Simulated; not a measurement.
# P2AgCr, r2SCAN: a self-consistent calculation at fixed positions

Program: an electronic-structure code (development build), plane waves with its own PAW datasets. The cell is a known structure type with other elements put in, then strained and with its atoms displaced. It was generated, and needn't be a real material.

## Input

Lengths are in Å, energies in eV and positions fractional. Keys for the starting density, mixing and convergence are left out.

```yaml
crystal:
  lattice:
    - [1.688235, 2.933899, 0.033281]
    - [-1.687761, 2.933625, 0.025826]
    - [0.015237, -1.88537, 6.934111]
  atoms:
    - { symbol: P, position: [0.116523, 0.171754, 0.390533] }
    - { symbol: P, position: [0.913539, 0.839712, 0.632766] }
    - { symbol: Ag, position: [0.009595, 0.975249, 0.995914] }
    - { symbol: Cr, position: [0.495753, 0.476293, 0.496801] }
kpoints:
  mp_grid: { grid: [6, 6, 3], shift: [0.0, 0.0, 0.0] }
magnetization:
  spin_polarized: false
scf:
  occupations: { method: gaussian, width: 0.1537 }
  lower_state_search: "off"
hamiltonian:
  pseudopotentials: { kind: paw }
  xc: r2scan
basis:
  ecutwfc: 500
```

## Result

- Free energy: -12501.5087 eV per cell, -3125.3772 eV per atom (its zero depends on the PAW datasets)
- Energy extrapolated to zero smearing: -12501.4912 eV per cell
- Valence electrons: 43
- k-points at the start of the run: 56
- Spin: not polarised

Electrons near each atom are the smooth valence density's integral over a sphere (radii in Å: P 1.39, Ag 1.40, Cr 1.40). The spheres may overlap, only waves up to 11 Å⁻¹ are summed, and the values aren't ionic charges.

| Atom | Electrons |
|---|---|
| P 1 | 5.58 |
| P 2 | 5.24 |
| Ag 3 | 17.90 |
| Cr 4 | 15.16 |

Long-wave Fourier components of the smooth valence density, as its integral over the cell times exp(-iG·r), in electrons:

| h k l | d, Å | Re | Im |
|---|---|---|---|
| 0 0 1 | 6.953 | -1.39 | 0.64 |
| 0 0 2 | 3.476 | 24.4 | 1.14 |
| 1 0 0 | 2.903 | 5.60 | -1.26 |
| 0 1 0 | 2.900 | 4.58 | 0.42 |
| 1 1 -1 | 2.897 | 5.58 | -0.80 |
| 1 1 0 | 2.839 | 20.7 | 2.83 |
| 0 1 -1 | 2.813 | 21.7 | 2.77 |
| 1 0 -1 | 2.807 | 20.5 | -0.94 |
| 1 0 1 | 2.567 | 17.3 | 0.43 |
| 0 1 1 | 2.558 | 17.0 | 3.72 |
| 1 1 -2 | 2.535 | 17.0 | 1.64 |
| 1 1 1 | 2.423 | 1.52 | -0.02 |
| 0 1 -2 | 2.389 | 0.91 | -0.01 |
| 1 0 -2 | 2.380 | 1.52 | -1.17 |

This state isn't known to be the ground state.
